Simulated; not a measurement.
# SrHfO3LaB6, a composed functional: a self-consistent calculation at fixed positions

Program: an electronic-structure code (development build), plane waves with its own PAW datasets. The cell is a stack of two films. It was generated, and needn't be a real material.

## Input

Lengths are in Å, energies in eV and positions fractional. Keys for the starting density, mixing and convergence are left out.

```yaml
crystal:
  lattice:
    - [4.887906, -0.074565, -0.058076]
    - [-0.061886, 4.015793, -0.029845]
    - [-0.091608, -0.056722, 7.414749]
  atoms:
    - { symbol: Sr, position: [0.491148, 0.523966, 0.098443] }
    - { symbol: Hf, position: [0.970133, 0.026777, 0.114407] }
    - { symbol: O, position: [0.978431, 0.506114, 0.10094] }
    - { symbol: O, position: [0.702335, 0.015249, 0.317366] }
    - { symbol: O, position: [0.180378, 0.034168, 0.319917] }
    - { symbol: La, position: [0.24793, 0.872124, 0.773224] }
    - { symbol: B, position: [0.691904, 0.018289, 0.539568] }
    - { symbol: B, position: [0.71957, 0.350278, 0.853861] }
    - { symbol: B, position: [0.7426, 0.708638, 0.551256] }
    - { symbol: B, position: [0.700259, 0.365445, 0.666377] }
    - { symbol: B, position: [0.431704, 0.386052, 0.529201] }
    - { symbol: B, position: [0.04789, 0.400217, 0.554053] }
kpoints:
  mp_grid: { grid: [4, 5, 3], shift: [0.5, 0.5, 0.5] }
magnetization:
  spin_polarized: false
scf:
  occupations: { method: cold, width: 0.0199 }
  lower_state_search: "off"
hamiltonian:
  pseudopotentials: { kind: paw }
  xc:
    exchange: { pbe: { weight: 1.0, kappa: 0.461, mu: 0.1107 } }
    correlation: pbe
basis:
  ecutwfc: 420
```

## Result

- Free energy: -27738.0987 eV per cell, -2311.5082 eV per atom (its zero depends on the PAW datasets)
- Energy extrapolated to zero smearing: -27738.0987 eV per cell
- Valence electrons: 83
- k-points at the start of the run: 30
- Spin: not polarised

Electrons near each atom are the smooth valence density's integral over a sphere (radii in Å: Sr 1.40, Hf 1.40, O 0.95, La 1.40, B 1.15). The spheres may overlap, only waves up to 11 Å⁻¹ are summed, and the values aren't ionic charges.

| Atom | Electrons |
|---|---|
| Sr 1 | 8.39 |
| Hf 2 | 25.13 |
| O 3 | 5.78 |
| O 4 | 5.65 |
| O 5 | 5.65 |
| La 6 | 8.35 |
| B 7 | 3.83 |
| B 8 | 3.12 |
| B 9 | 3.65 |
| B 10 | 4.07 |
| B 11 | 2.86 |
| B 12 | 2.61 |

Long-wave Fourier components of the smooth valence density, as its integral over the cell times exp(-iG·r), in electrons:

| h k l | d, Å | Re | Im |
|---|---|---|---|
| 0 0 1 | 7.412 | 16.3 | -18.4 |
| 1 0 0 | 4.885 | 18.5 | 4.59 |
| 1 0 -1 | 4.126 | 9.68 | 14.2 |
| 1 0 1 | 4.034 | 19.3 | -13.6 |
| 0 1 0 | 4.014 | 19.1 | -3.30 |
| 0 0 2 | 3.706 | -1.25 | -24.1 |
| 0 1 -1 | 3.553 | 7.73 | 13.5 |
| 0 1 1 | 3.507 | -0.54 | -14.0 |
| 1 -1 0 | 3.150 | 14.6 | 3.31 |
| 1 1 0 | 3.055 | 21.2 | -2.73 |
| 1 0 -2 | 2.988 | -4.21 | 20.8 |
| 1 0 2 | 2.918 | 6.75 | -11.8 |
| 1 -1 -1 | 2.902 | 1.47 | 17.5 |
| 1 -1 1 | 2.895 | 18.2 | -12.4 |

This state isn't known to be the ground state.
